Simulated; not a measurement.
# K2C2F4, a composed functional: a self-consistent calculation at fixed positions

Program: an electronic-structure code (development build), plane waves with its own PAW datasets. The cell is a known structure type with other elements put in, at an estimated volume, with no exact symmetry. It was generated, and needn't be a real material.

## Input

Lengths are in Å, energies in eV and positions fractional. Keys for the starting density, mixing and convergence are left out.

```yaml
crystal:
  lattice:
    - [-2.85217204, 2.86921005, 3.51504921]
    - [2.6241565, -2.81822309, 3.28275133]
    - [3.00307069, 2.96912075, -3.47259714]
  atoms:
    - { symbol: K, position: [0.264474, 0.270887, 0.020439] }
    - { symbol: K, position: [0.747225, 0.755414, 0.00893] }
    - { symbol: C, position: [0.47947, 0.976511, 0.479542] }
    - { symbol: C, position: [0.991079, 0.487565, 0.48165] }
    - { symbol: F, position: [0.645218, 0.148767, 0.795159] }
    - { symbol: F, position: [0.156502, 0.366699, 0.511145] }
    - { symbol: F, position: [0.36508, 0.856911, 0.204595] }
    - { symbol: F, position: [0.854502, 0.639857, 0.483437] }
kpoints:
  mp_grid: { grid: [2, 3, 3], shift: [0, 0, 0] }
magnetization:
  spin_polarized: false
scf:
  occupations: { method: fermi_dirac, width: 0.0609 }
hamiltonian:
  pseudopotentials: { kind: paw }
  xc:
    exchange: pbe
    correlation: pbe
    exx: { coeff: 0.421, omega: 0.336 }
basis:
  ecutwfc: 420
```

## Result

The hybrid ran on the mesh above. Its free energy and density were then corrected to a 4×4×4 mesh, by adding the change that a PBE run showed between the two meshes.

- Free energy: -6789.4168 eV per cell, -848.6771 eV per atom (its zero depends on the PAW datasets)
- Valence electrons: 54
- k-points at the start of the run: 10
- Spin: not polarised

Electrons near each atom are the smooth valence density's integral over a sphere (radii in Å: K 1.40, C 1.06, F 0.96). The spheres may overlap, only waves up to 11 Å⁻¹ are summed, and the values aren't ionic charges.

| Atom | Electrons |
|---|---|
| K 1 | 7.88 |
| K 2 | 7.88 |
| C 3 | 5.86 |
| C 4 | 6.83 |
| F 5 | 6.95 |
| F 6 | 7.14 |
| F 7 | 7.17 |
| F 8 | 7.15 |

Long-wave Fourier components of the smooth valence density, as its integral over the cell times exp(-iG·r), in electrons:

| h k l | d, Å | Re | Im |
|---|---|---|---|
| 1 0 -1 | 4.476 | -1.14 | 0.63 |
| 1 0 0 | 4.461 | -1.68 | -0.12 |
| 0 1 -1 | 4.385 | -0.41 | -0.52 |
| 0 1 0 | 4.187 | -0.92 | 0.19 |
| 0 0 1 | 4.156 | -1.99 | -2.26 |
| 1 -1 0 | 3.940 | -2.55 | 0.86 |
| 1 1 -1 | 3.393 | 16.0 | -0.18 |
| 1 -1 1 | 2.916 | 7.97 | 0.23 |
| 1 -1 -1 | 2.806 | 8.36 | 0.58 |
| 1 1 -2 | 2.678 | -19.3 | -0.15 |
| 2 0 -1 | 2.650 | -20.0 | -0.30 |
| 1 1 0 | 2.581 | -19.1 | 0.22 |
| 0 2 -1 | 2.498 | -18.7 | 0.11 |
| 0 1 -2 | 2.479 | -13.7 | 0.81 |

This state isn't known to be the ground state.
